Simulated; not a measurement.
# SLu, a composed functional: a self-consistent calculation at fixed positions

Program: an electronic-structure code (development build), plane waves with its own PAW datasets. The cell is a known structure type with other elements put in, at an estimated volume. It was generated, and needn't be a real material.

## Input

Lengths are in Å, energies in eV and positions fractional. Keys for the starting density, mixing and convergence are left out.

```yaml
crystal:
  lattice:
    - [0.0, 2.904382, 2.904382]
    - [2.904382, 0.0, 2.904382]
    - [2.904382, 2.904382, 0.0]
  atoms:
    - { symbol: S, position: [0.0, 0.0, 0.0] }
    - { symbol: Lu, position: [0.5, 0.5, 0.5] }
kpoints:
  mp_grid: { grid: [5, 5, 5], shift: [0.0, 0.0, 0.0] }
magnetization:
  spin_polarized: false
scf:
  occupations: { method: fermi_dirac }
  lower_state_search: "off"
hamiltonian:
  pseudopotentials: { kind: paw }
  xc: { exchange: { pbe: 0.65, rpw86: 0.35 }, correlation: vwn5 }
basis:
  ecutwfc: 420
```

## Result

- Free energy: -15768.0233 eV per cell, -7884.0117 eV per atom (its zero depends on the PAW datasets)
- Energy extrapolated to zero smearing: -15768.0031 eV per cell
- Valence electrons: 31
- k-points at the start of the run: 10
- Spin: not polarised

Electrons near each atom are the smooth valence density's integral over a sphere (radii in Å: S 1.32, Lu 1.40). The spheres may overlap, only waves up to 11 Å⁻¹ are summed, and the values aren't ionic charges.

| Atom | Electrons |
|---|---|
| S 1 | 5.41 |
| Lu 2 | 22.74 |

Long-wave Fourier components of the smooth valence density, as its integral over the cell times exp(-iG·r), in electrons:

| h k l | d, Å | Re | Im |
|---|---|---|---|
| 0 0 1 | 3.354 | -15.0 | 0.00 |
| 0 1 0 | 3.354 | -15.0 | 0.00 |
| 1 0 0 | 3.354 | -15.0 | 0.00 |
| 1 1 1 | 3.354 | -15.0 | 0.00 |
| 0 1 1 | 2.904 | 19.4 | 0.00 |
| 1 0 1 | 2.904 | 19.4 | 0.00 |
| 1 1 0 | 2.904 | 19.4 | 0.00 |
| 0 1 -1 | 2.054 | 13.8 | 0.00 |
| 1 0 -1 | 2.054 | 13.8 | 0.00 |
| 1 1 2 | 2.054 | 13.8 | 0.00 |
| 1 2 1 | 2.054 | 13.8 | 0.00 |
| 1 -1 0 | 2.054 | 13.8 | 0.00 |
| 2 1 1 | 2.054 | 13.8 | 0.00 |
| 0 1 2 | 1.751 | -10.5 | 0.00 |

This state isn't known to be the ground state.
